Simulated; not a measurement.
# S6N4O4, PBEsol: a self-consistent calculation at fixed positions

Program: an electronic-structure code (development build), plane waves with its own PAW datasets. The cell matches entry 7221380 of the Crystallography Open Database, at 1.000 times its volume per atom.

## Input

Lengths are in Å, energies in eV and positions fractional. Keys for the starting density, mixing and convergence are left out.

```yaml
crystal:
  lattice:
    - [8.1657839, 2.25935524, 0.0]
    - [8.1657839, -2.25935524, 0.0]
    - [0.84359264, 0.0, -6.57615396]
  atoms:
    - { symbol: S, position: [0.8785, 0.4291, 0.8684] }
    - { symbol: S, position: [0.5709, 0.1215, 0.6316] }
    - { symbol: S, position: [0.1215, 0.5709, 0.1316] }
    - { symbol: S, position: [0.4291, 0.8785, 0.3684] }
    - { symbol: "N", position: [0.7066, 0.4326, 0.8074] }
    - { symbol: "N", position: [0.5674, 0.2934, 0.6926] }
    - { symbol: "N", position: [0.2934, 0.5674, 0.1926] }
    - { symbol: "N", position: [0.4326, 0.7066, 0.3074] }
    - { symbol: O, position: [0.2139, 0.1315, 0.8766] }
    - { symbol: O, position: [0.8685, 0.7861, 0.6234] }
    - { symbol: O, position: [0.7861, 0.8685, 0.1234] }
    - { symbol: O, position: [0.1315, 0.2139, 0.3766] }
    - { symbol: S, position: [0.8795, 0.1205, 0.75] }
    - { symbol: S, position: [0.1205, 0.8795, 0.25] }
kpoints:
  mp_grid: { grid: [4, 4, 3], shift: [0.0, 0.0, 0.5] }
magnetization:
  spin_polarized: false
scf:
  occupations: { method: cold, width: 0.2823 }
  lower_state_search: "off"
hamiltonian:
  pseudopotentials: { kind: paw }
  xc: pbesol
basis:
  ecutwfc: 420
```

## Result

- Free energy: -9058.7532 eV per cell, -647.0538 eV per atom (its zero depends on the PAW datasets)
- Energy extrapolated to zero smearing: -9058.7532 eV per cell
- Valence electrons: 80
- k-points at the start of the run: 17
- Spin: not polarised

Electrons near each atom are the smooth valence density's integral over a sphere (radii in Å: S 1.32, N 1.02, O 0.95). The spheres may overlap, only waves up to 11 Å⁻¹ are summed, and the values aren't ionic charges.

| Atom | Electrons |
|---|---|
| S 1 | 7.16 |
| S 2 | 7.16 |
| S 3 | 7.16 |
| S 4 | 7.16 |
| N 5 | 5.26 |
| N 6 | 5.26 |
| N 7 | 5.26 |
| N 8 | 5.26 |
| O 9 | 5.83 |
| O 10 | 5.83 |
| O 11 | 5.83 |
| O 12 | 5.83 |
| S 13 | 6.08 |
| S 14 | 6.08 |

Long-wave Fourier components of the smooth valence density, as its integral over the cell times exp(-iG·r), in electrons:

| h k l | d, Å | Re | Im |
|---|---|---|---|
| 1 1 0 | 8.099 | 2.17 | 0.00 |
| 0 1 0 | 4.353 | 3.70 | 0.00 |
| 1 0 0 | 4.353 | 3.70 | 0.00 |
| 2 2 0 | 4.050 | -13.5 | 0.00 |
| 0 1 1 | 3.688 | 12.2 | 0.00 |
| 1 0 1 | 3.688 | -12.2 | 0.00 |
| 0 1 -1 | 3.574 | -22.4 | 0.00 |
| 1 0 -1 | 3.574 | 22.4 | 0.00 |
| 1 2 0 | 3.465 | -14.3 | 0.00 |
| 2 1 0 | 3.465 | -14.3 | 0.00 |
| 0 0 2 | 3.288 | -16.7 | 0.00 |
| 1 1 2 | 3.191 | 20.2 | 0.00 |
| 1 2 1 | 3.175 | -3.65 | 0.00 |
| 2 1 1 | 3.175 | 3.65 | 0.00 |

This state isn't known to be the ground state.
